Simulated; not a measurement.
# Sr2Pd2Na2H5, a composed functional: a self-consistent calculation at fixed positions

Program: an electronic-structure code (development build), plane waves with its own PAW datasets. The cell is a crystal's, with a point defect. It was generated, and needn't be a real material.

## Input

Lengths are in Å, energies in eV and positions fractional. Keys for the starting density, mixing and convergence are left out.

```yaml
crystal:
  lattice:
    - [3.01688, 5.237965, 0.079257]
    - [-2.99816, 5.227157, 0.08061]
    - [-0.001356, 0.092498, 5.945424]
  atoms:
    - { symbol: Sr, position: [0.672434, 0.664311, 0.250558] }
    - { symbol: Sr, position: [0.336565, 0.333555, 0.749172] }
    - { symbol: Pd, position: [0.330925, 0.335509, 0.252946] }
    - { symbol: Pd, position: [0.666763, 0.670158, 0.750481] }
    - { symbol: Na, position: [0.002445, 0.993542, 0.998746] }
    - { symbol: Na, position: [0.998096, 0.994213, 0.499955] }
    - { symbol: H, position: [0.154271, 0.157647, 0.24809] }
    - { symbol: H, position: [0.844988, 0.313696, 0.756215] }
    - { symbol: H, position: [0.683262, 0.159559, 0.250469] }
    - { symbol: H, position: [0.845324, 0.843439, 0.743912] }
    - { symbol: H, position: [0.156259, 0.685923, 0.253644] }
kpoints:
  mp_grid: { grid: [4, 4, 3], shift: [0.0, 0.0, 0.0] }
magnetization:
  spin_polarized: false
scf:
  occupations: { method: fermi_dirac, width: 0.0158 }
  lower_state_search: "off"
hamiltonian:
  pseudopotentials: { kind: paw }
  xc: { exchange: r2scan, correlation: pbesol }
basis:
  ecutwfc: 500
```

## Result

- Free energy: -24177.4912 eV per cell, -2197.9537 eV per atom (its zero depends on the PAW datasets)
- Energy extrapolated to zero smearing: -24177.4902 eV per cell
- Valence electrons: 79
- k-points at the start of the run: 26
- Spin: not polarised

Electrons near each atom are the smooth valence density's integral over a sphere (radii in Å: Sr 1.40, Pd 1.40, Na 1.40, H 0.66). The spheres may overlap, only waves up to 11 Å⁻¹ are summed, and the values aren't ionic charges.

| Atom | Electrons |
|---|---|
| Sr 1 | 7.99 |
| Sr 2 | 7.99 |
| Pd 3 | 17.37 |
| Pd 4 | 17.31 |
| Na 5 | 8.34 |
| Na 6 | 8.35 |
| H 7 | 0.64 |
| H 8 | 0.64 |
| H 9 | 0.64 |
| H 10 | 0.64 |
| H 11 | 0.65 |

Long-wave Fourier components of the smooth valence density, as its integral over the cell times exp(-iG·r), in electrons:

| h k l | d, Å | Re | Im |
|---|---|---|---|
| 0 0 1 | 5.943 | -0.33 | -0.89 |
| 1 1 0 | 5.231 | -6.53 | 1.65 |
| 1 0 0 | 5.223 | -5.05 | 0.90 |
| 0 1 0 | 5.206 | -6.20 | 0.07 |
| 1 1 1 | 3.988 | 14.4 | -0.98 |
| 1 0 1 | 3.953 | -15.8 | -0.03 |
| 0 1 1 | 3.947 | -14.4 | 0.32 |
| 1 0 -1 | 3.894 | 16.0 | 0.18 |
| 0 1 -1 | 3.886 | 14.5 | 0.11 |
| 1 1 -1 | 3.868 | -14.0 | -0.08 |
| 2 1 0 | 3.022 | 45.4 | 0.08 |
| 1 2 0 | 3.012 | 43.8 | 0.19 |
| 1 -1 0 | 3.007 | 45.2 | -0.10 |
| 0 0 2 | 2.972 | -22.8 | 0.62 |

This state isn't known to be the ground state.
